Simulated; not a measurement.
# Re2Se8O4Li2, PBE: a self-consistent calculation at fixed positions

Program: an electronic-structure code (development build), plane waves with its own PAW datasets. The cell is a known structure type with other elements put in, then strained and with its atoms displaced. It was generated, and needn't be a real material.

## Input

Lengths are in Å, energies in eV and positions fractional. Keys for the starting density, mixing and convergence are left out.

```yaml
crystal:
  lattice:
    - [5.603617, 0.042752, 0.004851]
    - [0.042752, 5.533122, -0.009944]
    - [0.009112, -0.01868, 10.428657]
  atoms:
    - { symbol: Re, position: [0.995676, 0.485788, 0.774888] }
    - { symbol: Re, position: [0.507079, 0.000218, 0.225613] }
    - { symbol: Se, position: [0.229572, 0.278463, 0.265666] }
    - { symbol: Se, position: [0.274424, 0.768962, 0.73535] }
    - { symbol: Se, position: [0.776114, 0.700826, 0.25421] }
    - { symbol: Se, position: [0.713172, 0.221803, 0.733818] }
    - { symbol: Se, position: [0.183401, 0.303871, 0.598064] }
    - { symbol: Se, position: [0.315484, 0.807731, 0.407234] }
    - { symbol: Se, position: [0.833896, 0.682569, 0.592109] }
    - { symbol: Se, position: [0.690043, 0.181345, 0.408038] }
    - { symbol: O, position: [0.193412, 0.30084, 0.906895] }
    - { symbol: O, position: [0.317275, 0.774726, 0.104847] }
    - { symbol: O, position: [0.828864, 0.694132, 0.892235] }
    - { symbol: O, position: [0.691502, 0.189407, 0.099395] }
    - { symbol: Li, position: [0.993443, 0.49224, 0.412407] }
    - { symbol: Li, position: [0.512268, 0.004924, 0.595828] }
kpoints:
  mp_grid: { grid: [3, 3, 2], shift: [0.5, 0.0, 0.0] }
magnetization:
  spin_polarized: false
scf:
  occupations: { method: fermi_dirac }
  lower_state_search: "off"
hamiltonian:
  pseudopotentials: { kind: paw }
  xc: pbe
basis:
  ecutwfc: 420
```

## Result

- Free energy: -68155.4651 eV per cell, -4259.7166 eV per atom (its zero depends on the PAW datasets)
- Energy extrapolated to zero smearing: -68155.2577 eV per cell
- Valence electrons: 188
- k-points at the start of the run: 10
- Spin: not polarised

Electrons near each atom are the smooth valence density's integral over a sphere (radii in Å: Re 1.40, Se 1.40, O 0.95, Li 1.40). The spheres may overlap, only waves up to 11 Å⁻¹ are summed, and the values aren't ionic charges.

| Atom | Electrons |
|---|---|
| Re 1 | 14.35 |
| Re 2 | 14.17 |
| Se 3 | 15.13 |
| Se 4 | 15.04 |
| Se 5 | 15.08 |
| Se 6 | 15.18 |
| Se 7 | 15.08 |
| Se 8 | 14.95 |
| Se 9 | 15.05 |
| Se 10 | 15.03 |
| O 11 | 5.36 |
| O 12 | 5.34 |
| O 13 | 5.44 |
| O 14 | 5.39 |
| Li 15 | 3.55 |
| Li 16 | 3.56 |

Long-wave Fourier components of the smooth valence density, as its integral over the cell times exp(-iG·r), in electrons:

| h k l | d, Å | Re | Im |
|---|---|---|---|
| 0 0 1 | 10.429 | -37.4 | 0.37 |
| 1 0 0 | 5.603 | 1.02 | 0.19 |
| 0 1 0 | 5.533 | -2.86 | -1.44 |
| 0 0 2 | 5.214 | -47.1 | -2.34 |
| 1 0 1 | 4.939 | -0.14 | 29.5 |
| 1 0 -1 | 4.932 | -1.90 | -28.5 |
| 0 1 -1 | 4.895 | -2.39 | 25.6 |
| 0 1 1 | 4.880 | 0.41 | -24.1 |
| 1 1 0 | 3.967 | -35.5 | 1.59 |
| 1 -1 0 | 3.907 | -37.6 | -0.51 |
| 1 0 2 | 3.821 | 2.86 | -0.74 |
| 1 0 -2 | 3.814 | 0.67 | -0.02 |
| 0 1 -2 | 3.801 | 1.27 | -0.07 |
| 0 1 2 | 3.788 | 3.26 | 0.94 |

This state isn't known to be the ground state.
